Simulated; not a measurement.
# ZnPbLi2, r2SCAN: a self-consistent calculation at fixed positions

Program: an electronic-structure code (development build), plane waves with its own PAW datasets. The cell is a known structure type with other elements put in, then strained and with its atoms displaced. It was generated, and needn't be a real material.

## Input

Lengths are in Å, energies in eV and positions fractional. Keys for the starting density, mixing and convergence are left out.

```yaml
crystal:
  lattice:
    - [-0.037039, 3.497773, 3.423641]
    - [3.401809, -0.00552, 3.392121]
    - [3.39447, 3.458915, 0.001819]
  atoms:
    - { symbol: Zn, position: [0.025156, 0.962555, 0.019941] }
    - { symbol: Pb, position: [0.504528, 0.5161, 0.46972] }
    - { symbol: Li, position: [0.271793, 0.178548, 0.312057] }
    - { symbol: Li, position: [0.764761, 0.764457, 0.715361] }
kpoints:
  mp_grid: { grid: [5, 5, 5], shift: [0.0, 0.5, 0.5] }
magnetization:
  spin_polarized: false
scf:
  occupations: { method: fermi_dirac }
  lower_state_search: "off"
hamiltonian:
  pseudopotentials: { kind: paw }
  xc: r2scan
basis:
  ecutwfc: 500
```

## Result

- Free energy: -15657.4568 eV per cell, -3914.3642 eV per atom (its zero depends on the PAW datasets)
- Energy extrapolated to zero smearing: -15657.4366 eV per cell
- Valence electrons: 32
- k-points at the start of the run: 63
- Spin: not polarised

Electrons near each atom are the smooth valence density's integral over a sphere (radii in Å: Zn 1.40, Pb 1.40, Li 1.40). The spheres may overlap, only waves up to 11 Å⁻¹ are summed, and the values aren't ionic charges.

| Atom | Electrons |
|---|---|
| Zn 1 | 10.98 |
| Pb 2 | 12.06 |
| Li 3 | 2.66 |
| Li 4 | 2.62 |

Long-wave Fourier components of the smooth valence density, as its integral over the cell times exp(-iG·r), in electrons:

| h k l | d, Å | Re | Im |
|---|---|---|---|
| 1 0 0 | 4.007 | -0.19 | -1.23 |
| 0 1 0 | 3.958 | 1.01 | 3.41 |
| 1 1 1 | 3.950 | 0.32 | -1.04 |
| 0 0 1 | 3.948 | -1.14 | -2.88 |
| 1 0 1 | 3.481 | 13.6 | -0.40 |
| 0 1 1 | 3.416 | 13.5 | 1.38 |
| 1 1 0 | 3.407 | 13.6 | -0.65 |
| 1 -1 0 | 2.454 | 15.6 | -3.35 |
| 2 1 1 | 2.446 | 16.3 | -1.78 |
| 0 1 -1 | 2.423 | 15.0 | 1.67 |
| 1 0 -1 | 2.423 | 16.1 | -1.57 |
| 1 1 2 | 2.423 | 15.8 | -0.18 |
| 1 2 1 | 2.402 | 15.9 | 1.63 |
| 2 0 1 | 2.106 | 2.44 | -3.79 |

This state isn't known to be the ground state.
